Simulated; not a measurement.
# P4Hf2, a composed functional: a self-consistent calculation at fixed positions

Program: an electronic-structure code (development build), plane waves with its own PAW datasets. The cell is a known structure type with other elements put in, then strained and with its atoms displaced. It was generated, and needn't be a real material. It carries a charge of +2 e.

## Input

Lengths are in Å, energies in eV and positions fractional. Keys for the starting density, mixing and convergence are left out.

```yaml
crystal:
  lattice:
    - [3.762639, 0.059938, 0.006632]
    - [0.059938, 3.734328, -0.016028]
    - [0.013514, -0.032663, 7.622914]
  atoms:
    - { symbol: P, position: [0.023061, 0.959139, 0.99023] }
    - { symbol: P, position: [0.509957, 0.503708, 0.995013] }
    - { symbol: P, position: [0.494484, 0.971204, 0.626317] }
    - { symbol: P, position: [0.959988, 0.523564, 0.3583] }
    - { symbol: Hf, position: [0.507334, 0.001011, 0.28788] }
    - { symbol: Hf, position: [0.008667, 0.47197, 0.707242] }
kpoints:
  mp_grid: { grid: [5, 5, 3], shift: [0.5, 0.5, 0.0] }
magnetization:
  spin_polarized: false
scf:
  occupations: { method: fermi_dirac }
  lower_state_search: "off"
hamiltonian:
  pseudopotentials: { kind: paw }
  xc: { exchange: r2scan, correlation: pbesol }
total_charge: 2
basis:
  ecutwfc: 500
```

## Result

- Free energy: -34568.2663 eV per cell, -5761.3777 eV per atom (its zero depends on the PAW datasets)
- Energy extrapolated to zero smearing: -34568.2123 eV per cell
- Valence electrons: 70
- k-points at the start of the run: 38
- Spin: not polarised

Electrons near each atom are the smooth valence density's integral over a sphere (radii in Å: P 1.39, Hf 1.40). The spheres may overlap, only waves up to 11 Å⁻¹ are summed, and the values aren't ionic charges.

| Atom | Electrons |
|---|---|
| P 1 | 4.25 |
| P 2 | 4.24 |
| P 3 | 4.49 |
| P 4 | 4.49 |
| Hf 5 | 23.69 |
| Hf 6 | 23.64 |

Long-wave Fourier components of the smooth valence density, as the integral over the cell of the density times exp(-iG·r), in electrons:

| h k l | d, Å | Re | Im |
|---|---|---|---|
| 0 0 1 | 7.623 | -9.33 | -0.07 |
| 0 0 2 | 3.811 | -30.0 | -0.63 |
| 1 0 0 | 3.761 | -0.14 | 0.22 |
| 0 1 0 | 3.733 | 0.23 | -1.98 |
| 1 0 1 | 3.378 | 2.01 | 32.3 |
| 1 0 -1 | 3.368 | -2.68 | -33.1 |
| 0 1 -1 | 3.364 | -2.73 | 33.2 |
| 0 1 1 | 3.341 | 3.17 | -31.2 |
| 1 1 0 | 2.693 | -31.9 | -1.49 |
| 1 0 2 | 2.682 | -1.00 | -12.9 |
| 0 1 -2 | 2.678 | 0.94 | -10.1 |
| 1 0 -2 | 2.672 | 1.42 | 12.6 |
| 0 1 2 | 2.655 | -1.88 | 15.5 |
| 1 -1 0 | 2.608 | -30.8 | 3.36 |

This state isn't known to be the ground state.
